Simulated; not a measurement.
# Br4Be2, r2SCAN: a self-consistent calculation at fixed positions

Program: an electronic-structure code (development build), plane waves with its own PAW datasets. The cell is a known structure type with other elements put in, at an estimated volume. It was generated, and needn't be a real material.

## Input

Lengths are in Å, energies in eV and positions fractional. Keys for the starting density, mixing and convergence are left out.

```yaml
crystal:
  lattice:
    - [0.0, 0.0, 5.492436]
    - [5.553382, 0.0, 0.0]
    - [2.776691, 5.152508, -2.746218]
  atoms:
    - { symbol: Br, position: [0.11171, 0.09529, 0.22342] }
    - { symbol: Br, position: [0.88829, 0.90471, 0.77658] }
    - { symbol: Br, position: [0.38829, 0.31871, 0.77658] }
    - { symbol: Br, position: [0.61171, 0.68129, 0.22342] }
    - { symbol: Be, position: [0.25, 0.0, 0.0] }
    - { symbol: Be, position: [0.75, 0.0, 0.0] }
kpoints:
  mp_grid: { grid: [4, 4, 4], shift: [0.0, 0.0, 0.0] }
magnetization:
  spin_polarized: false
scf:
  occupations: { method: fermi_dirac, width: 0.0114 }
  lower_state_search: "off"
hamiltonian:
  pseudopotentials: { kind: paw }
  xc: r2scan
basis:
  ecutwfc: 500
```

## Result

- Free energy: -11364.8914 eV per cell, -1894.1486 eV per atom (its zero depends on the PAW datasets)
- Energy extrapolated to zero smearing: -11364.8914 eV per cell
- Valence electrons: 32
- k-points at the start of the run: 18
- Spin: not polarised

Electrons near each atom are the smooth valence density's integral over a sphere (radii in Å: Br 1.40, Be 1.31). The spheres may overlap, only waves up to 11 Å⁻¹ are summed, and the values aren't ionic charges.

| Atom | Electrons |
|---|---|
| Br 1 | 6.25 |
| Br 2 | 6.25 |
| Br 3 | 6.25 |
| Br 4 | 6.25 |
| Be 5 | 2.46 |
| Be 6 | 2.46 |

Long-wave Fourier components of the smooth valence density, as its integral over the cell times exp(-iG·r), in electrons:

| h k l | d, Å | Re | Im |
|---|---|---|---|
| 0 0 1 | 5.152 | 5.91 | 0.00 |
| 0 1 0 | 4.889 | 6.36 | 0.00 |
| 0 1 1 | 4.889 | 6.36 | 0.00 |
| 1 1 1 | 3.112 | -11.6 | 0.00 |
| 1 1 -1 | 3.112 | 11.6 | 0.00 |
| 1 -1 0 | 3.112 | 11.6 | 0.00 |
| 1 -1 -2 | 3.112 | -11.6 | 0.00 |
| 0 1 2 | 2.921 | -0.68 | 0.00 |
| 0 1 -1 | 2.921 | -0.68 | 0.00 |
| 0 2 1 | 2.777 | -7.37 | 0.00 |
| 2 0 -1 | 2.746 | 9.00 | 0.00 |
| 0 0 2 | 2.576 | -6.93 | 0.00 |
| 0 2 0 | 2.444 | -0.62 | 0.00 |
| 0 2 2 | 2.444 | -0.62 | 0.00 |

This state isn't known to be the ground state.
